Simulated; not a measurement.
# F6CdPd, r2SCAN with spin-orbit coupling: a self-consistent calculation at fixed positions

Program: an electronic-structure code (development build), plane waves with its own PAW datasets. The cell is strained, with displaced atoms. It was generated, and needn't be a real material.

## Input

Lengths are in Å, energies in eV and positions fractional. Keys for the starting density, mixing and convergence are left out.

```yaml
crystal:
  lattice:
    - [5.053883, 0.01814, 0.030115]
    - [-2.511232, 4.444397, 0.006035]
    - [-2.49327, 1.498416, 4.889209]
  atoms:
    - { symbol: F, position: [0.186974, 0.104765, 0.680944] }
    - { symbol: F, position: [0.935827, 0.415239, 0.794836] }
    - { symbol: F, position: [0.61842, 0.772295, 0.748755] }
    - { symbol: F, position: [0.71659, 0.896574, 0.227285] }
    - { symbol: F, position: [0.131857, 0.57304, 0.257558] }
    - { symbol: F, position: [0.406057, 0.243145, 0.256113] }
    - { symbol: Cd, position: [0.553903, 0.521561, 0.537279] }
    - { symbol: Pd, position: [0.993745, 0.994479, 0.022014], spin: 1, spin_axis: [-0.43825, 0.26338, 0.8594] }
kpoints:
  mp_grid: { grid: [4, 4, 4], shift: [0.0, 0.5, 0.0] }
magnetization:
  noncollinear: true
  spin_orbit: true
scf:
  occupations: { method: fermi_dirac }
hamiltonian:
  pseudopotentials: { kind: paw_fr }
  xc: r2scan
basis:
  ecutwfc: 500
```

## Result

- Free energy: -20091.7216 eV per cell, -2511.4652 eV per atom (its zero depends on the PAW datasets)
- Energy extrapolated to zero smearing: -20091.7182 eV per cell
- Valence electrons: 80
- k-points at the start of the run: 64
- Spin: spinor wavefunctions, with every site's spin moment under 0.01 μB

Electrons near each atom are the smooth valence density's integral over a sphere (radii in Å: F 0.96, Cd 1.40, Pd 1.40). The spheres may overlap, only waves up to 11 Å⁻¹ are summed, and the values aren't ionic charges.

| Atom | Electrons |
|---|---|
| F 1 | 6.63 |
| F 2 | 6.69 |
| F 3 | 6.72 |
| F 4 | 6.71 |
| F 5 | 6.63 |
| F 6 | 6.64 |
| Cd 7 | 19.10 |
| Pd 8 | 17.00 |

Long-wave Fourier components of the smooth valence density, as its integral over the cell times exp(-iG·r), in electrons:

| h k l | d, Å | Re | Im |
|---|---|---|---|
| 0 0 1 | 4.897 | -2.35 | 1.10 |
| 0 1 0 | 4.251 | -1.87 | 2.10 |
| 1 0 0 | 4.240 | 0.10 | 4.70 |
| 1 -1 -1 | 4.193 | -5.11 | 1.34 |
| 0 1 1 | 3.824 | 25.2 | -4.93 |
| 1 -1 0 | 3.772 | 30.6 | 2.25 |
| 1 0 -1 | 3.756 | 31.4 | -0.30 |
| 1 0 1 | 2.843 | 19.2 | 0.04 |
| 0 1 -1 | 2.820 | 20.7 | 3.76 |
| 1 -1 -2 | 2.807 | 21.9 | 8.40 |
| 1 1 0 | 2.568 | 4.53 | -4.71 |
| 1 -2 -1 | 2.552 | 11.3 | 3.12 |
| 2 -1 -1 | 2.527 | 5.07 | -1.43 |
| 0 1 2 | 2.463 | 0.54 | -3.17 |

This state isn't known to be the ground state.
